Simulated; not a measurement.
# SeBi2O2, a composed functional: a self-consistent calculation at fixed positions

Program: an electronic-structure code (development build), plane waves with its own PAW datasets. The cell is strained, with displaced atoms. It was generated, and needn't be a real material.

## Input

Lengths are in Å, energies in eV and positions fractional. Keys for the starting density, mixing and convergence are left out.

```yaml
crystal:
  lattice:
    - [0.09192, 3.985005, -0.117303]
    - [3.900606, 0.09192, 0.052925]
    - [1.913204, 2.222557, -6.57324]
  atoms:
    - { symbol: Se, position: [0.009119, 0.994584, 0.002415] }
    - { symbol: Bi, position: [0.365327, 0.339358, 0.287881] }
    - { symbol: Bi, position: [0.635613, 0.645114, 0.711603] }
    - { symbol: O, position: [0.501792, 0.994067, 0.001343] }
    - { symbol: O, position: [0.996181, 0.496517, 0.993981] }
kpoints:
  mp_grid: { grid: [5, 5, 3], shift: [0.0, 0.5, 0.5] }
magnetization:
  spin_polarized: false
scf:
  occupations: { method: cold, width: 0.0132 }
  lower_state_search: "off"
hamiltonian:
  pseudopotentials: { kind: paw }
  xc: { exchange: b88, correlation: pbe }
basis:
  ecutwfc: 420
```

## Result

- Free energy: -31493.9335 eV per cell, -6298.7867 eV per atom (its zero depends on the PAW datasets)
- Energy extrapolated to zero smearing: -31493.9336 eV per cell
- Valence electrons: 58
- k-points at the start of the run: 38
- Spin: not polarised

Electrons near each atom are the smooth valence density's integral over a sphere (radii in Å: Se 1.40, Bi 1.40, O 0.95). The spheres may overlap, only waves up to 11 Å⁻¹ are summed, and the values aren't ionic charges.

| Atom | Electrons |
|---|---|
| Se 1 | 15.49 |
| Bi 2 | 12.57 |
| Bi 3 | 12.56 |
| O 4 | 5.65 |
| O 5 | 5.68 |

Long-wave Fourier components of the smooth valence density, as the integral over the cell of the density times exp(-iG·r), in electrons:

| h k l | d, Å | Re | Im |
|---|---|---|---|
| 0 0 1 | 6.531 | 19.6 | -0.07 |
| 1 0 1 | 3.868 | 1.13 | -0.46 |
| 0 1 0 | 3.763 | 1.24 | -0.04 |
| 1 0 0 | 3.744 | -0.46 | -0.48 |
| 0 1 1 | 3.705 | -0.38 | -0.54 |
| 0 0 2 | 3.265 | 5.29 | -0.11 |
| 1 0 2 | 3.026 | 25.4 | -0.36 |
| 0 1 -1 | 2.945 | 24.8 | 1.46 |
| 0 1 2 | 2.864 | 23.5 | 0.40 |
| 1 0 -1 | 2.854 | 23.4 | -0.53 |
| 1 1 1 | 2.852 | 16.7 | -0.13 |
| 1 -1 0 | 2.719 | 15.7 | -1.45 |
| 1 1 2 | 2.634 | -1.34 | -1.21 |
| 1 1 0 | 2.594 | -1.27 | -0.65 |

This state isn't known to be the ground state.
